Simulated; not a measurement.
# GaCe5Mg, a composed functional: a self-consistent calculation at fixed positions

Program: an electronic-structure code (development build), plane waves with its own PAW datasets. The system is an isolated atom, molecule or cluster in a periodic box.

## Input

Lengths are in Å, energies in eV and positions fractional. Keys for the starting density, mixing and convergence are left out.

```yaml
crystal:
  lattice:
    - [13.333317, 0.0, 0.0]
    - [0.0, 13.333317, 0.0]
    - [0.0, 0.0, 13.333317]
  atoms:
    - { symbol: Ga, position: [0.5, 0.5, 0.5] }
    - { symbol: Ce, position: [0.457688116, 0.657487574, 0.664834877] }
    - { symbol: Ce, position: [0.384794915, 0.384565813, 0.664834877] }
    - { symbol: Mg, position: [0.293460171, 0.542762153, 0.5] }
    - { symbol: Ce, position: [0.65759881, 0.457899361, 0.664834877] }
    - { symbol: Ce, position: [0.384794915, 0.384565813, 0.335165123] }
    - { symbol: Ce, position: [0.457688116, 0.657487574, 0.335165123] }
kpoints:
  mp_grid: { grid: [1, 1, 1], shift: [0.0, 0.0, 0.0] }
magnetization:
  spin_polarized: false
scf:
  occupations: { method: methfessel_paxton, width: 0.1379 }
  lower_state_search: "off"
hamiltonian:
  pseudopotentials: { kind: paw }
  xc:
    exchange: { pbe: { weight: 1.0, kappa: 0.869, mu: 0.2466 } }
    correlation: lyp
basis:
  ecutwfc: 420
```

## Result

- Free energy: -38708.7598 eV per cell, -5529.8228 eV per atom (its zero depends on the PAW datasets)
- Energy extrapolated to zero smearing: -38708.7385 eV per cell
- Valence electrons: 83
- k-points at the start of the run: 1
- Spin: not polarised

Electrons near each atom are the smooth valence density's integral over a sphere (radii in Å: Ga 1.40, Ce 1.40, Mg 1.40). The spheres may overlap, only waves up to 11 Å⁻¹ are summed, and the values aren't ionic charges.

| Atom | Electrons |
|---|---|
| Ga 1 | 12.05 |
| Ce 2 | 9.29 |
| Ce 3 | 9.29 |
| Mg 4 | 8.88 |
| Ce 5 | 9.27 |
| Ce 6 | 9.29 |
| Ce 7 | 9.28 |

Long-wave Fourier components of the smooth valence density, as its integral over the cell times exp(-iG·r), in electrons:

| h k l | d, Å | Re | Im |
|---|---|---|---|
| 0 0 1 | 13.333 | -51.5 | 9.74 |
| 0 1 0 | 13.333 | -62.6 | 3.59 |
| 1 0 0 | 13.333 | -60.2 | -20.8 |
| 0 1 1 | 9.428 | 43.6 | -11.8 |
| 0 1 -1 | 9.428 | 38.8 | 5.83 |
| 1 0 1 | 9.428 | 29.1 | 9.67 |
| 1 0 -1 | 9.428 | 44.4 | 20.0 |
| 1 1 0 | 9.428 | 44.3 | 8.41 |
| 1 -1 0 | 9.428 | 43.9 | 19.7 |
| 1 1 1 | 7.698 | -24.3 | -1.54 |
| 1 1 -1 | 7.698 | -35.7 | -14.6 |
| 1 -1 1 | 7.698 | -19.3 | -11.4 |
| 1 -1 -1 | 7.698 | -35.7 | -17.2 |
| 0 0 2 | 6.667 | -1.04 | -8.39 |

This state isn't known to be the ground state.
